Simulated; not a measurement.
# Hg2Yb2Si2, a composed functional: a self-consistent calculation at fixed positions

Program: an electronic-structure code (development build), plane waves with its own PAW datasets. The cell is a known structure type with other elements put in, at an estimated volume. It was generated, and needn't be a real material.

## Input

Lengths are in Å, energies in eV and positions fractional. Keys for the starting density, mixing and convergence are left out.

```yaml
crystal:
  lattice:
    - [4.370287, 0.0, 0.0]
    - [-2.185144, 3.784783, 0.0]
    - [0.0, 0.0, 7.849024]
  atoms:
    - { symbol: Hg, position: [0.3333, 0.6667, 0.25] }
    - { symbol: Hg, position: [0.6666, 0.3333, 0.75] }
    - { symbol: Yb, position: [0.0, 0.0, 0.0] }
    - { symbol: Yb, position: [0.0, 0.0, 0.5] }
    - { symbol: Si, position: [0.3333, 0.6667, 0.75] }
    - { symbol: Si, position: [0.6666, 0.3333, 0.25] }
kpoints:
  mp_grid: { grid: [5, 5, 3], shift: [0.0, 0.0, 0.5] }
magnetization:
  spin_polarized: false
scf:
  occupations: { method: fermi_dirac }
  lower_state_search: "off"
hamiltonian:
  pseudopotentials: { kind: paw }
  xc: { exchange: { slater: 0.43, b88: 0.57 }, correlation: pbe }
basis:
  ecutwfc: 420
```

## Result

- Free energy: -55942.1973 eV per cell, -9323.6995 eV per atom (its zero depends on the PAW datasets)
- Energy extrapolated to zero smearing: -55942.0767 eV per cell
- Valence electrons: 96
- k-points at the start of the run: 18
- Spin: not polarised

Electrons near each atom are the smooth valence density's integral over a sphere (radii in Å: Hg 1.40, Yb 1.40, Si 1.40). The spheres may overlap, only waves up to 11 Å⁻¹ are summed, and the values aren't ionic charges.

| Atom | Electrons |
|---|---|
| Hg 1 | 18.86 |
| Hg 2 | 18.86 |
| Yb 3 | 22.02 |
| Yb 4 | 22.02 |
| Si 5 | 3.40 |
| Si 6 | 3.40 |

Long-wave Fourier components of the smooth valence density, as its integral over the cell times exp(-iG·r), in electrons:

| h k l | d, Å | Re | Im |
|---|---|---|---|
| 0 0 2 | 3.925 | 3.91 | 0.00 |
| 0 1 0 | 3.785 | 20.4 | 0.00 |
| 1 -1 0 | 3.785 | 20.4 | -0.01 |
| 1 0 0 | 3.785 | 20.4 | -0.01 |
| 0 1 1 | 3.409 | 21.2 | 0.00 |
| 0 1 -1 | 3.409 | -21.2 | 0.00 |
| 1 -1 1 | 3.409 | 21.2 | 0.01 |
| 1 -1 -1 | 3.409 | -21.2 | -0.01 |
| 1 0 1 | 3.409 | -21.2 | -0.01 |
| 1 0 -1 | 3.409 | 21.2 | 0.01 |
| 0 1 2 | 2.724 | 43.0 | 0.00 |
| 0 1 -2 | 2.724 | 43.0 | 0.00 |
| 1 0 2 | 2.724 | 43.0 | 0.00 |
| 1 0 -2 | 2.724 | 43.0 | 0.00 |

This state isn't known to be the ground state.
